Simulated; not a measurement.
# K10Sr4S8, a composed functional: a self-consistent calculation at fixed positions

Program: an electronic-structure code (development build), plane waves with its own PAW datasets. The cell is a slab in vacuum. It was generated, and needn't be a real material.

## Input

Lengths are in Å, energies in eV and positions fractional. Keys for the starting density, mixing and convergence are left out.

```yaml
crystal:
  lattice:
    - [12.079334, 0.0, 0.0]
    - [1.324557, -7.197317, 0.0]
    - [0.0, 0.0, 24.08602957]
  atoms:
    - { symbol: K, position: [0.879247, 0.604762, 0.4831238] }
    - { symbol: K, position: [0.261717, 0.044124, 0.64709833] }
    - { symbol: K, position: [0.662205, 0.93849, 0.40564732] }
    - { symbol: K, position: [0.0613, 0.321561, 0.56047628] }
    - { symbol: K, position: [0.059256, 0.556078, 0.3638235] }
    - { symbol: K, position: [0.465418, 0.952736, 0.52061345] }
    - { symbol: K, position: [0.278568, 0.254346, 0.44163608] }
    - { symbol: K, position: [0.66043, 0.67591, 0.6045989] }
    - { symbol: K, position: [0.28778, 0.751297, 0.45038825] }
    - { symbol: K, position: [0.679509, 0.177552, 0.60989005] }
    - { symbol: Sr, position: [0.954724, 0.09218, 0.4275936] }
    - { symbol: Sr, position: [0.337933, 0.498416, 0.5888597] }
    - { symbol: Sr, position: [0.577641, 0.442957, 0.45120754] }
    - { symbol: Sr, position: [0.986444, 0.84106, 0.60462455] }
    - { symbol: S, position: [0.088617, 0.575423, 0.48329057] }
    - { symbol: S, position: [0.492564, 0.019888, 0.64026439] }
    - { symbol: S, position: [0.818354, 0.624561, 0.37280144] }
    - { symbol: S, position: [0.234297, 0.039091, 0.5243772] }
    - { symbol: S, position: [0.432625, 0.959307, 0.41022438] }
    - { symbol: S, position: [0.837698, 0.358462, 0.56871106] }
    - { symbol: S, position: [0.304873, 0.468014, 0.35290167] }
    - { symbol: S, position: [0.699356, 0.925395, 0.51239236] }
kpoints:
  mp_grid: { grid: [2, 3, 1], shift: [0.5, 0.5, 0.0] }
magnetization:
  spin_polarized: false
scf:
  occupations: { method: gaussian, width: 0.0755 }
  lower_state_search: "off"
hamiltonian:
  pseudopotentials: { kind: paw }
  xc: { exchange: { slater: 0.34, rpbe: 0.66 }, correlation: lda }
efield:
  axis: 3
  dipole_correction: true
basis:
  ecutwfc: 420
```

## Result

- Free energy: -36815.8111 eV per cell, -1673.4460 eV per atom (its zero depends on the PAW datasets)
- Energy extrapolated to zero smearing: -36815.7737 eV per cell
- Valence electrons: 178
- k-points at the start of the run: 3
- Spin: not polarised

Electrons near each atom are the smooth valence density's integral over a sphere (radii in Å: K 1.40, Sr 1.40, S 1.32). The spheres may overlap, only waves up to 11 Å⁻¹ are summed, and the values aren't ionic charges.

| Atom | Electrons |
|---|---|
| K 1 | 8.10 |
| K 2 | 7.90 |
| K 3 | 8.01 |
| K 4 | 8.04 |
| K 5 | 7.91 |
| K 6 | 8.04 |
| K 7 | 8.05 |
| K 8 | 7.88 |
| K 9 | 7.99 |
| K 10 | 7.95 |
| Sr 11 | 7.86 |
| Sr 12 | 7.92 |
| Sr 13 | 7.88 |
| Sr 14 | 7.89 |
| S 15 | 5.36 |
| S 16 | 5.26 |
| S 17 | 5.20 |
| S 18 | 5.35 |
| S 19 | 5.31 |
| S 20 | 5.31 |
| S 21 | 5.12 |
| S 22 | 5.32 |

Long-wave Fourier components of the smooth valence density, as its integral over the cell times exp(-iG·r), in electrons:

| h k l | d, Å | Re | Im |
|---|---|---|---|
| 0 0 1 | 24.086 | -149 | 3.52 |
| 0 0 2 | 12.043 | 79.6 | -3.74 |
| 1 0 0 | 11.880 | -2.54 | -6.79 |
| 1 0 1 | 10.654 | -0.40 | -1.67 |
| 1 0 -1 | 10.654 | 3.38 | 10.4 |
| 1 0 2 | 8.457 | 4.72 | 5.59 |
| 1 0 -2 | 8.457 | -3.22 | -5.82 |
| 0 0 3 | 8.029 | -9.36 | -0.28 |
| 0 1 0 | 7.197 | 3.70 | 6.15 |
| 0 1 1 | 6.896 | 3.45 | 9.47 |
| 0 1 -1 | 6.896 | -9.43 | -19.5 |
| 1 1 0 | 6.718 | -30.7 | 0.94 |
| 1 0 3 | 6.652 | -8.13 | 1.40 |
| 1 0 -3 | 6.652 | 3.30 | -1.95 |

This state isn't known to be the ground state.
